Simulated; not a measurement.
# KScS2, a composed functional: a self-consistent calculation at fixed positions

Program: an electronic-structure code (development build), plane waves with its own PAW datasets. The cell is strained, with displaced atoms. It was generated, and needn't be a real material.

## Input

Lengths are in Å, energies in eV and positions fractional. Keys for the starting density, mixing and convergence are left out.

```yaml
crystal:
  lattice:
    - [3.73123, -0.024378, -0.021166]
    - [-1.886727, 3.346747, 0.052619]
    - [-0.026137, -2.130817, 7.179506]
  atoms:
    - { symbol: K, position: [0.096484, 0.088859, 0.012125] }
    - { symbol: Sc, position: [0.467212, 0.106039, 0.489535] }
    - { symbol: S, position: [0.213211, 0.496717, 0.67851] }
    - { symbol: S, position: [0.722931, 0.530471, 0.329751] }
kpoints:
  mp_grid: { grid: [6, 6, 3], shift: [0.0, 0.0, 0.5] }
magnetization:
  spin_polarized: false
scf:
  occupations: { method: fermi_dirac, width: 0.0591 }
  lower_state_search: "off"
hamiltonian:
  pseudopotentials: { kind: paw }
  xc: { exchange: { b88: 0.18, pbe: 0.82 }, correlation: pbe }
basis:
  ecutwfc: 420
```

## Result

- Free energy: -5486.3159 eV per cell, -1371.5790 eV per atom (its zero depends on the PAW datasets)
- Energy extrapolated to zero smearing: -5486.3159 eV per cell
- Valence electrons: 32
- k-points at the start of the run: 56
- Spin: not polarised

Electrons near each atom are the smooth valence density's integral over a sphere (radii in Å: K 1.40, Sc 1.40, S 1.32). The spheres may overlap, only waves up to 11 Å⁻¹ are summed, and the values aren't ionic charges.

| Atom | Electrons |
|---|---|
| K 1 | 7.88 |
| Sc 2 | 10.00 |
| S 3 | 5.44 |
| S 4 | 5.63 |

Long-wave Fourier components of the smooth valence density, as its integral over the cell times exp(-iG·r), in electrons:

| h k l | d, Å | Re | Im |
|---|---|---|---|
| 0 0 1 | 7.205 | -6.75 | -1.06 |
| 0 0 2 | 3.603 | 8.73 | 0.27 |
| 0 1 -1 | 3.282 | 2.12 | 1.87 |
| 1 -1 0 | 3.247 | 1.57 | -5.32 |
| 0 1 0 | 3.208 | 3.76 | -6.55 |
| 1 0 0 | 3.204 | -1.94 | -4.37 |
| 1 -1 1 | 3.114 | 3.88 | 3.30 |
| 1 0 -1 | 3.100 | 5.90 | -2.92 |
| 1 -1 -1 | 2.828 | 12.9 | 5.75 |
| 0 1 -2 | 2.806 | 11.6 | -6.18 |
| 1 0 1 | 2.781 | 13.5 | -0.65 |
| 0 1 1 | 2.673 | 1.25 | 0.41 |
| 1 0 -2 | 2.588 | 1.47 | -1.54 |
| 1 -1 2 | 2.583 | 4.25 | -4.87 |

This state isn't known to be the ground state.
